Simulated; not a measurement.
# Ga9K3, r2SCAN: a self-consistent calculation at fixed positions

Program: an electronic-structure code (development build), plane waves with its own PAW datasets. The cell is strained, with displaced atoms. It was generated, and needn't be a real material.

## Input

Lengths are in Å, energies in eV and positions fractional. Keys for the starting density, mixing and convergence are left out.

```yaml
crystal:
  lattice:
    - [-0.03929, 6.080438, 0.072642]
    - [6.03033, -0.03929, 0.015994]
    - [2.976669, 2.934956, -7.134969]
  atoms:
    - { symbol: Ga, position: [0.416578, 0.690817, 0.185607] }
    - { symbol: Ga, position: [0.31798, 0.610638, 0.802543] }
    - { symbol: Ga, position: [0.416659, 0.114719, 0.207907] }
    - { symbol: Ga, position: [0.923872, 0.62615, 0.779351] }
    - { symbol: Ga, position: [0.199069, 0.432543, 0.5641] }
    - { symbol: Ga, position: [0.570478, 0.759095, 0.428939] }
    - { symbol: Ga, position: [0.199307, 0.011427, 0.574022] }
    - { symbol: Ga, position: [0.945799, 0.745748, 0.46189] }
    - { symbol: K, position: [0.864898, 0.3935, 0.240154] }
    - { symbol: K, position: [0.606461, 0.151673, 0.762365] }
    - { symbol: K, position: [0.999974, 0.996031, 0.010615] }
    - { symbol: Ga, position: [0.494357, 0.52939, 0.987048] }
kpoints:
  mp_grid: { grid: [3, 3, 3], shift: [0.5, 0.0, 0.5] }
magnetization:
  spin_polarized: false
scf:
  occupations: { method: cold, width: 0.0976 }
  lower_state_search: "off"
hamiltonian:
  pseudopotentials: { kind: paw }
  xc: r2scan
basis:
  ecutwfc: 500
```

## Result

- Free energy: -38740.3762 eV per cell, -3228.3647 eV per atom (its zero depends on the PAW datasets)
- Energy extrapolated to zero smearing: -38740.3772 eV per cell
- Valence electrons: 144
- k-points at the start of the run: 14
- Spin: not polarised

Electrons near each atom are the smooth valence density's integral over a sphere (radii in Å: Ga 1.40, K 1.40). The spheres may overlap, only waves up to 11 Å⁻¹ are summed, and the values aren't ionic charges.

| Atom | Electrons |
|---|---|
| Ga 1 | 12.30 |
| Ga 2 | 12.38 |
| Ga 3 | 12.05 |
| Ga 4 | 12.29 |
| Ga 5 | 12.14 |
| Ga 6 | 12.15 |
| Ga 7 | 12.08 |
| Ga 8 | 12.15 |
| K 9 | 7.86 |
| K 10 | 7.86 |
| K 11 | 7.88 |
| Ga 12 | 12.79 |

Long-wave Fourier components of the smooth valence density, as the integral over the cell of the density times exp(-iG·r), in electrons:

| h k l | d, Å | Re | Im |
|---|---|---|---|
| 0 0 1 | 7.178 | -9.43 | 3.06 |
| 1 0 0 | 5.646 | -12.1 | -20.4 |
| 0 1 0 | 5.570 | -16.7 | 28.1 |
| 1 0 1 | 5.550 | -11.3 | 23.1 |
| 0 1 1 | 5.548 | -10.1 | -20.3 |
| 1 -1 0 | 4.309 | 5.90 | 0.18 |
| 1 1 1 | 4.253 | 6.94 | 3.59 |
| 1 0 -1 | 3.804 | -22.9 | -11.1 |
| 0 1 -1 | 3.758 | -6.93 | 3.15 |
| 0 1 2 | 3.738 | -13.5 | -1.22 |
| 1 0 2 | 3.717 | -9.91 | -3.89 |
| 1 -1 -1 | 3.716 | -1.54 | 5.26 |
| 1 1 0 | 3.693 | 0.36 | -0.03 |
| 1 -1 1 | 3.674 | 3.64 | 4.02 |

This state isn't known to be the ground state.
